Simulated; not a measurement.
# O8Cu4Ag4, PBE +U: a self-consistent calculation at fixed positions

Program: an electronic-structure code (development build), plane waves with its own PAW datasets. The cell matches entry 1509290 of the Crystallography Open Database, at 0.996 times its volume per atom.

## Input

Lengths are in Å, energies in eV and positions fractional. Keys for the starting density, mixing and convergence are left out.

```yaml
crystal:
  lattice:
    - [5.85848562, 2.80274858, 0.0]
    - [5.85848562, -2.80274858, 0.0]
    - [-1.88626717, 0.0, 5.76898584]
  atoms:
    - { symbol: O, position: [0.40045, 0.89645, 0.3561] }
    - { symbol: O, position: [0.90045, 0.39645, 0.3561] }
    - { symbol: O, position: [0.35355, 0.34955, 0.1439] }
    - { symbol: O, position: [0.85355, 0.84955, 0.1439] }
    - { symbol: O, position: [0.09955, 0.60355, 0.6439] }
    - { symbol: O, position: [0.59955, 0.10355, 0.6439] }
    - { symbol: O, position: [0.14645, 0.15045, 0.8561] }
    - { symbol: O, position: [0.64645, 0.65045, 0.8561] }
    - { symbol: Cu, position: [0.25, 0.25, 0.5] }
    - { symbol: Cu, position: [0.75, 0.75, 0.5] }
    - { symbol: Cu, position: [0.0, 0.5, 0.0] }
    - { symbol: Cu, position: [0.5, 0.0, 0.0] }
    - { symbol: Ag, position: [0.0, 0.0, 0.0] }
    - { symbol: Ag, position: [0.5, 0.5, 0.0] }
    - { symbol: Ag, position: [0.25, 0.75, 0.5] }
    - { symbol: Ag, position: [0.75, 0.25, 0.5] }
kpoints:
  mp_grid: { grid: [4, 4, 3], shift: [0.0, 0.0, 0.0] }
magnetization:
  spin_polarized: true
scf:
  occupations: { method: fermi_dirac }
hamiltonian:
  pseudopotentials: { kind: paw }
  xc: pbe
  hubbard:
    projectors: all-electron-ortho-atomic
    sites: [{ species: Cu, l: d, u_eff: 3.92 }]
basis:
  ecutwfc: 420
```

## Result

- Free energy: -61383.8660 eV per cell, -3836.4916 eV per atom (its zero depends on the PAW datasets)
- Energy extrapolated to zero smearing: -61383.7951 eV per cell
- Valence electrons: 200
- k-points at the start of the run: 17
- Spin: collinear, with every site's spin moment under 0.01 μB

Electrons near each atom are the smooth valence density's integral over a sphere (radii in Å: O 0.95, Cu 1.40, Ag 1.40). The spheres may overlap, only waves up to 11 Å⁻¹ are summed, and the values aren't ionic charges.

| Atom | Electrons |
|---|---|
| O 1 | 5.59 |
| O 2 | 5.59 |
| O 3 | 5.59 |
| O 4 | 5.59 |
| O 5 | 5.59 |
| O 6 | 5.59 |
| O 7 | 5.59 |
| O 8 | 5.59 |
| Cu 9 | 19.56 |
| Cu 10 | 19.56 |
| Cu 11 | 19.56 |
| Cu 12 | 19.56 |
| Ag 13 | 17.99 |
| Ag 14 | 17.99 |
| Ag 15 | 17.99 |
| Ag 16 | 17.99 |

Long-wave Fourier components of the smooth valence density, as its integral over the cell times exp(-iG·r), in electrons:

| h k l | d, Å | Re | Im |
|---|---|---|---|
| 1 1 0 | 5.568 | -15.5 | 0.00 |
| 1 1 -2 | 2.965 | -37.2 | 0.00 |
| 0 0 2 | 2.885 | 97.5 | 0.00 |
| 2 2 0 | 2.784 | 75.5 | 0.00 |
| 1 -1 1 | 2.521 | 9.69 | 0.00 |
| 1 -1 -1 | 2.521 | 9.69 | 0.00 |
| 0 2 0 | 2.503 | -0.74 | 0.00 |
| 2 0 0 | 2.503 | 0.74 | 0.00 |
| 0 2 -1 | 2.424 | 66.1 | 0.00 |
| 2 0 -1 | 2.424 | 66.1 | 0.00 |
| 2 2 -2 | 2.413 | 115 | 0.00 |
| 1 1 2 | 2.287 | 17.6 | 0.00 |
| 0 2 1 | 2.188 | 102 | 0.00 |
| 2 0 1 | 2.188 | 102 | 0.00 |

This state isn't known to be the ground state.
